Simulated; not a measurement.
# Sn2Cd2S8Li4, a composed functional: a self-consistent calculation at fixed positions

Program: an electronic-structure code (development build), plane waves with its own PAW datasets. The cell matches entry 4302974 of the Crystallography Open Database, at 1.022 times its volume per atom.

## Input

Lengths are in Å, energies in eV and positions fractional. Keys for the starting density, mixing and convergence are left out.

```yaml
crystal:
  lattice:
    - [8.01363, 0.0, 0.0]
    - [0.0, 7.019318, 0.0]
    - [0.0, 0.0, 6.536012]
  atoms:
    - { symbol: Sn, position: [0.5, 0.16993, 0.80797] }
    - { symbol: Sn, position: [0.0, 0.83007, 0.30797] }
    - { symbol: Cd, position: [0.5, 0.84284, 0.30459] }
    - { symbol: Cd, position: [0.0, 0.15716, 0.80459] }
    - { symbol: S, position: [0.5, 0.18476, 0.1754] }
    - { symbol: S, position: [0.0, 0.81524, 0.6754] }
    - { symbol: S, position: [0.5, 0.84406, 0.6973] }
    - { symbol: S, position: [0.0, 0.15594, 0.1973] }
    - { symbol: S, position: [0.25928, 0.3368, 0.6806] }
    - { symbol: S, position: [0.24072, 0.6632, 0.1806] }
    - { symbol: S, position: [0.74072, 0.3368, 0.6806] }
    - { symbol: S, position: [0.75928, 0.6632, 0.1806] }
    - { symbol: Li, position: [0.2453, 0.3324, 0.304] }
    - { symbol: Li, position: [0.2547, 0.6676, 0.804] }
    - { symbol: Li, position: [0.7547, 0.3324, 0.304] }
    - { symbol: Li, position: [0.7453, 0.6676, 0.804] }
kpoints:
  mp_grid: { grid: [3, 3, 3], shift: [0.5, 0.0, 0.5] }
magnetization:
  spin_polarized: false
scf:
  occupations: { method: fermi_dirac }
  lower_state_search: "off"
hamiltonian:
  pseudopotentials: { kind: paw }
  xc: { exchange: r2scan, correlation: pbe }
basis:
  ecutwfc: 500
```

## Result

- Free energy: -36697.1503 eV per cell, -2293.5719 eV per atom (its zero depends on the PAW datasets)
- Energy extrapolated to zero smearing: -36697.1503 eV per cell
- Valence electrons: 128
- k-points at the start of the run: 8
- Spin: not polarised

Electrons near each atom are the smooth valence density's integral over a sphere (radii in Å: Sn 1.40, Cd 1.40, S 1.32, Li 1.40). The spheres may overlap, only waves up to 11 Å⁻¹ are summed, and the values aren't ionic charges.

| Atom | Electrons |
|---|---|
| Sn 1 | 12.30 |
| Sn 2 | 12.30 |
| Cd 3 | 18.68 |
| Cd 4 | 18.68 |
| S 5 | 5.42 |
| S 6 | 5.42 |
| S 7 | 5.42 |
| S 8 | 5.42 |
| S 9 | 5.41 |
| S 10 | 5.41 |
| S 11 | 5.41 |
| S 12 | 5.41 |
| Li 13 | 2.82 |
| Li 14 | 2.82 |
| Li 15 | 2.82 |
| Li 16 | 2.82 |

Long-wave Fourier components of the smooth valence density, as its integral over the cell times exp(-iG·r), in electrons:

| h k l | d, Å | Re | Im |
|---|---|---|---|
| 0 1 0 | 7.019 | 26.0 | 0.00 |
| 1 1 0 | 5.280 | 0.00 | -7.57 |
| 1 -1 0 | 5.280 | 0.00 | 7.57 |
| 1 0 1 | 5.065 | 2.79 | 9.72 |
| 1 0 -1 | 5.065 | 2.79 | -9.72 |
| 0 1 1 | 4.783 | 35.8 | -13.1 |
| 0 1 -1 | 4.783 | -35.8 | -13.1 |
| 1 1 1 | 4.107 | 2.22 | 6.63 |
| 1 1 -1 | 4.107 | 2.22 | -6.63 |
| 1 -1 1 | 4.107 | 2.22 | 6.63 |
| 1 -1 -1 | 4.107 | 2.22 | -6.63 |
| 2 0 0 | 4.007 | 42.2 | 0.00 |
| 0 2 0 | 3.510 | -38.8 | 0.00 |
| 2 1 0 | 3.480 | 42.1 | 0.00 |

This state isn't known to be the ground state.
